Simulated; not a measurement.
# Si4Ru4Er2, PBE: a self-consistent calculation at fixed positions

Program: an electronic-structure code (development build), plane waves with its own PAW datasets. The cell is strained, with displaced atoms. It was generated, and needn't be a real material.

## Input

Lengths are in Å, energies in eV and positions fractional. Keys for the starting density, mixing and convergence are left out.

```yaml
crystal:
  lattice:
    - [-1.864427, 2.024382, 4.856423]
    - [3.953765, -0.000823, 0.092613]
    - [1.862781, 6.229393, -4.921202]
  atoms:
    - { symbol: Si, position: [0.071843, 0.387647, 0.309208], spin: 0.0 }
    - { symbol: Si, position: [0.560124, 0.367426, 0.807028], spin: 0.0 }
    - { symbol: Si, position: [0.426264, 0.623603, 0.183912], spin: 0.0 }
    - { symbol: Si, position: [0.922114, 0.634508, 0.678512], spin: 0.0 }
    - { symbol: Ru, position: [0.131196, 0.264483, 0.61485], spin: 2.0 }
    - { symbol: Ru, position: [0.608279, 0.24992, 0.124982], spin: -2.0 }
    - { symbol: Ru, position: [0.377575, 0.759539, 0.885349], spin: 2.0 }
    - { symbol: Ru, position: [0.867934, 0.757717, 0.37421], spin: -2.0 }
    - { symbol: Er, position: [0.992806, 0.017894, 0.992961], spin: 3.0 }
    - { symbol: Er, position: [0.49129, 0.007449, 0.494723], spin: -3.0 }
kpoints:
  mp_grid: { grid: [4, 5, 3], shift: [0.0, 0.5, 0.5] }
magnetization:
  spin_polarized: true
scf:
  occupations: { method: gaussian, width: 0.0743 }
hamiltonian:
  pseudopotentials: { kind: paw }
  xc: pbe
basis:
  ecutwfc: 420
```

## Result

- Free energy: -50239.9318 eV per cell, -5023.9932 eV per atom (its zero depends on the PAW datasets)
- Energy extrapolated to zero smearing: -50239.9104 eV per cell
- Valence electrons: 124
- k-points at the start of the run: 31
- Spin: collinear
- Total spin moment of the cell: about 0.1 μB

Electrons near each atom are the smooth valence density's integral over a sphere (radii in Å: Si 1.40, Ru 1.40, Er 1.40). The spheres may overlap, only waves up to 11 Å⁻¹ are summed, and the values aren't ionic charges. The spin moments are the program's own, from other spheres that don't overlap.

| Atom | Electrons | Spin moment, μB |
|---|---|---|
| Si 1 | 4.02 | 0.00 |
| Si 2 | 4.03 | 0.00 |
| Si 3 | 4.26 | 0.00 |
| Si 4 | 3.95 | 0.00 |
| Ru 5 | 15.50 | 0.00 |
| Ru 6 | 15.53 | 0.01 |
| Ru 7 | 15.51 | 0.01 |
| Ru 8 | 15.51 | 0.01 |
| Er 9 | 19.92 | 2.67 |
| Er 10 | 19.95 | -2.67 |

Long-wave Fourier components of the smooth valence density, as its integral over the cell times exp(-iG·r), in electrons:

| h k l | d, Å | Re | Im |
|---|---|---|---|
| 0 0 1 | 7.653 | -0.10 | -1.25 |
| 1 0 0 | 5.093 | -2.02 | -1.15 |
| 1 0 -1 | 4.915 | -15.4 | -0.79 |
| 0 0 2 | 3.826 | 30.8 | 2.22 |
| 1 0 1 | 3.783 | 25.5 | 2.57 |
| 0 1 0 | 3.726 | 27.8 | -2.49 |
| 1 -1 -1 | 3.608 | 25.9 | 2.80 |
| 1 0 -2 | 3.571 | 1.50 | -3.26 |
| 0 1 1 | 3.528 | 1.05 | -0.38 |
| 1 -1 0 | 3.477 | 0.76 | 0.85 |
| 0 1 -1 | 3.196 | 0.64 | 0.05 |
| 1 -1 -2 | 3.086 | 0.54 | 2.48 |
| 0 1 2 | 2.854 | -5.04 | 1.91 |
| 1 -1 1 | 2.853 | -5.50 | 2.27 |

This state isn't known to be the ground state. An open f shell has many self-consistent states, and a run often ends in a higher one.
